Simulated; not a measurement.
# SrTiO3, PBE +U with spin-orbit coupling: a self-consistent calculation at fixed positions

Program: an electronic-structure code (development build), plane waves with its own PAW datasets. The cell is a known structure type with other elements put in, then strained and with its atoms displaced. It was generated, and needn't be a real material.

## Input

Lengths are in Å, energies in eV and positions fractional. Keys for the starting density, mixing and convergence are left out.

```yaml
crystal:
  lattice:
    - [3.848185, 0.044826, -0.011526]
    - [0.044826, 3.903747, 0.01738]
    - [-0.011526, 0.01738, 3.695614]
  atoms:
    - { symbol: Sr, position: [0.023044, 0.00709, 0.992736] }
    - { symbol: Ti, position: [0.481418, 0.484812, 0.492513], spin: 1, spin_axis: [-0.00312, 0.0047, 0.99998] }
    - { symbol: O, position: [0.497159, 0.498891, 0.988485] }
    - { symbol: O, position: [0.019465, 0.507037, 0.522165] }
    - { symbol: O, position: [0.508048, 0.010523, 0.545984] }
kpoints:
  mp_grid: { grid: [5, 5, 5], shift: [0.0, 0.0, 0.5] }
magnetization:
  noncollinear: true
  spin_orbit: true
scf:
  occupations: { method: fermi_dirac }
hamiltonian:
  pseudopotentials: { kind: paw_fr }
  xc: pbe
  hubbard:
    projectors: all-electron-ortho-atomic
    sites: [{ species: Ti, l: d, u_eff: 4.36 }]
basis:
  ecutwfc: 420
```

## Result

- Free energy: -7750.5433 eV per cell, -1550.1087 eV per atom (its zero depends on the PAW datasets)
- Energy extrapolated to zero smearing: -7750.5433 eV per cell
- Valence electrons: 40
- k-points at the start of the run: 125
- Spin: spinor wavefunctions, with every site's spin moment under 0.01 μB

Electrons near each atom are the smooth valence density's integral over a sphere (radii in Å: Sr 1.40, Ti 1.40, O 0.95). The spheres may overlap, only waves up to 11 Å⁻¹ are summed, and the values aren't ionic charges.

| Atom | Electrons |
|---|---|
| Sr 1 | 8.15 |
| Ti 2 | 12.67 |
| O 3 | 5.87 |
| O 4 | 5.83 |
| O 5 | 5.80 |

Eigenvalues of the Hubbard occupation matrices (spin and orbital together):

- Ti 2 3d: 0.17 0.17 0.18 0.18 0.19 0.19 0.29 0.29 0.31 0.31

Long-wave Fourier components of the smooth valence density, as its integral over the cell times exp(-iG·r), in electrons:

| h k l | d, Å | Re | Im |
|---|---|---|---|
| 0 1 0 | 3.903 | -7.54 | -1.24 |
| 1 0 0 | 3.847 | -7.60 | -2.33 |
| 0 0 1 | 3.695 | -7.22 | 2.40 |
| 1 1 0 | 2.772 | 6.44 | 1.99 |
| 1 -1 0 | 2.709 | 6.39 | 0.05 |
| 0 1 1 | 2.696 | 6.49 | 1.32 |
| 1 0 -1 | 2.674 | 6.08 | 0.86 |
| 0 1 -1 | 2.671 | 6.34 | -0.30 |
| 1 0 1 | 2.657 | 6.05 | 0.00 |
| 1 1 1 | 2.220 | 7.75 | -3.94 |
| 1 1 -1 | 2.215 | 7.97 | -1.25 |
| 1 -1 -1 | 2.196 | 7.72 | 0.76 |
| 1 -1 1 | 2.174 | 7.58 | -1.90 |
| 0 2 0 | 1.951 | 15.6 | 0.06 |

This state isn't known to be the ground state.
